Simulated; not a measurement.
# AsTh, a composed functional: a self-consistent calculation at fixed positions

Program: an electronic-structure code (development build), plane waves with its own PAW datasets. The cell is a known structure type with other elements put in, at an estimated volume. It was generated, and needn't be a real material.

## Input

Lengths are in Å, energies in eV and positions fractional. Keys for the starting density, mixing and convergence are left out.

```yaml
crystal:
  lattice:
    - [0.0, 2.950674, 2.950674]
    - [2.950674, 0.0, 2.950674]
    - [2.950674, 2.950674, 0.0]
  atoms:
    - { symbol: As, position: [0.0, 0.0, 0.0] }
    - { symbol: Th, position: [0.5, 0.5, 0.5] }
kpoints:
  mp_grid: { grid: [5, 5, 5], shift: [0.0, 0.0, 0.0] }
magnetization:
  spin_polarized: false
scf:
  occupations: { method: fermi_dirac }
  lower_state_search: "off"
hamiltonian:
  pseudopotentials: { kind: paw }
  xc: { exchange: { b88: 0.16, rpw86: 0.84 }, correlation: pbesol }
basis:
  ecutwfc: 420
```

## Result

- Free energy: -18234.9023 eV per cell, -9117.4511 eV per atom (its zero depends on the PAW datasets)
- Energy extrapolated to zero smearing: -18234.8815 eV per cell
- Valence electrons: 27
- k-points at the start of the run: 10
- Spin: not polarised

Electrons near each atom are the smooth valence density's integral over a sphere (radii in Å: As 1.40, Th 1.40). The spheres may overlap, only waves up to 11 Å⁻¹ are summed, and the values aren't ionic charges.

| Atom | Electrons |
|---|---|
| As 1 | 14.45 |
| Th 2 | 8.60 |

Long-wave Fourier components of the smooth valence density, as its integral over the cell times exp(-iG·r), in electrons:

| h k l | d, Å | Re | Im |
|---|---|---|---|
| 0 0 1 | 3.407 | 6.17 | 0.00 |
| 0 1 0 | 3.407 | 6.17 | 0.00 |
| 1 0 0 | 3.407 | 6.17 | 0.00 |
| 1 1 1 | 3.407 | 6.17 | 0.00 |
| 0 1 1 | 2.951 | 13.7 | 0.00 |
| 1 0 1 | 2.951 | 13.7 | 0.00 |
| 1 1 0 | 2.951 | 13.7 | 0.00 |
| 0 1 -1 | 2.086 | 8.74 | 0.00 |
| 1 0 -1 | 2.086 | 8.74 | 0.00 |
| 1 1 2 | 2.086 | 8.74 | 0.00 |
| 1 2 1 | 2.086 | 8.74 | 0.00 |
| 1 -1 0 | 2.086 | 8.74 | 0.00 |
| 2 1 1 | 2.086 | 8.74 | 0.00 |
| 0 1 2 | 1.779 | 5.76 | 0.00 |

This state isn't known to be the ground state.
